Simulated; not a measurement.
# Pt2Cu2C2Se4, PBE: a self-consistent calculation at fixed positions

Program: an electronic-structure code (development build), plane waves with its own PAW datasets. The cell is a known structure type with other elements put in, then strained and with its atoms displaced. It was generated, and needn't be a real material.

## Input

Lengths are in Å, energies in eV and positions fractional. Keys for the starting density, mixing and convergence are left out.

```yaml
crystal:
  lattice:
    - [3.68153, -0.023145, 0.045582]
    - [1.88968, -7.886096, -0.126731]
    - [-0.071018, -0.110229, -5.838488]
  atoms:
    - { symbol: Pt, position: [0.23447, 0.643615, 0.745959] }
    - { symbol: Pt, position: [0.855783, 0.362375, 0.238051] }
    - { symbol: Cu, position: [0.504073, 0.097068, 0.749607] }
    - { symbol: Cu, position: [0.59323, 0.904339, 0.242195] }
    - { symbol: C, position: [0.278135, 0.545991, 0.129321] }
    - { symbol: C, position: [0.83032, 0.463098, 0.631293] }
    - { symbol: Se, position: [0.487099, 0.160011, 0.35051] }
    - { symbol: Se, position: [0.621194, 0.836018, 0.844153] }
    - { symbol: Se, position: [0.167812, 0.770201, 0.35597] }
    - { symbol: Se, position: [0.936234, 0.232879, 0.844266] }
kpoints:
  mp_grid: { grid: [5, 3, 3], shift: [0.0, 0.0, 0.0] }
magnetization:
  spin_polarized: false
scf:
  occupations: { method: fermi_dirac }
  lower_state_search: "off"
hamiltonian:
  pseudopotentials: { kind: paw }
  xc: pbe
basis:
  ecutwfc: 420
```

## Result

- Free energy: -60668.3418 eV per cell, -6066.8342 eV per atom (its zero depends on the PAW datasets)
- Energy extrapolated to zero smearing: -60668.2555 eV per cell
- Valence electrons: 146
- k-points at the start of the run: 23
- Spin: not polarised

Electrons near each atom are the smooth valence density's integral over a sphere (radii in Å: Pt 1.40, Cu 1.40, C 1.06, Se 1.40). The spheres may overlap, only waves up to 11 Å⁻¹ are summed, and the values aren't ionic charges.

| Atom | Electrons |
|---|---|
| Pt 1 | 16.98 |
| Pt 2 | 16.88 |
| Cu 3 | 19.34 |
| Cu 4 | 19.29 |
| C 5 | 3.29 |
| C 6 | 3.29 |
| Se 7 | 15.35 |
| Se 8 | 15.42 |
| Se 9 | 15.28 |
| Se 10 | 15.29 |

Long-wave Fourier components of the smooth valence density, as its integral over the cell times exp(-iG·r), in electrons:

| h k l | d, Å | Re | Im |
|---|---|---|---|
| 0 1 0 | 7.870 | 20.8 | 0.62 |
| 0 0 1 | 5.834 | 0.30 | 1.01 |
| 0 1 1 | 4.774 | 0.37 | -1.98 |
| 0 1 -1 | 4.604 | -1.43 | -2.08 |
| 0 2 0 | 3.935 | -24.4 | 0.01 |
| 1 1 0 | 3.594 | -18.2 | 5.77 |
| 1 0 0 | 3.573 | -22.7 | 7.74 |
| 0 2 1 | 3.321 | 37.6 | 6.73 |
| 0 2 -1 | 3.206 | -35.8 | 10.7 |
| 1 0 -1 | 3.093 | -3.01 | 12.2 |
| 1 1 -1 | 3.082 | -1.36 | -13.3 |
| 1 1 1 | 3.039 | -8.37 | -12.4 |
| 1 2 0 | 3.032 | -49.2 | 16.7 |
| 1 0 1 | 3.004 | 9.26 | 10.7 |

This state isn't known to be the ground state.
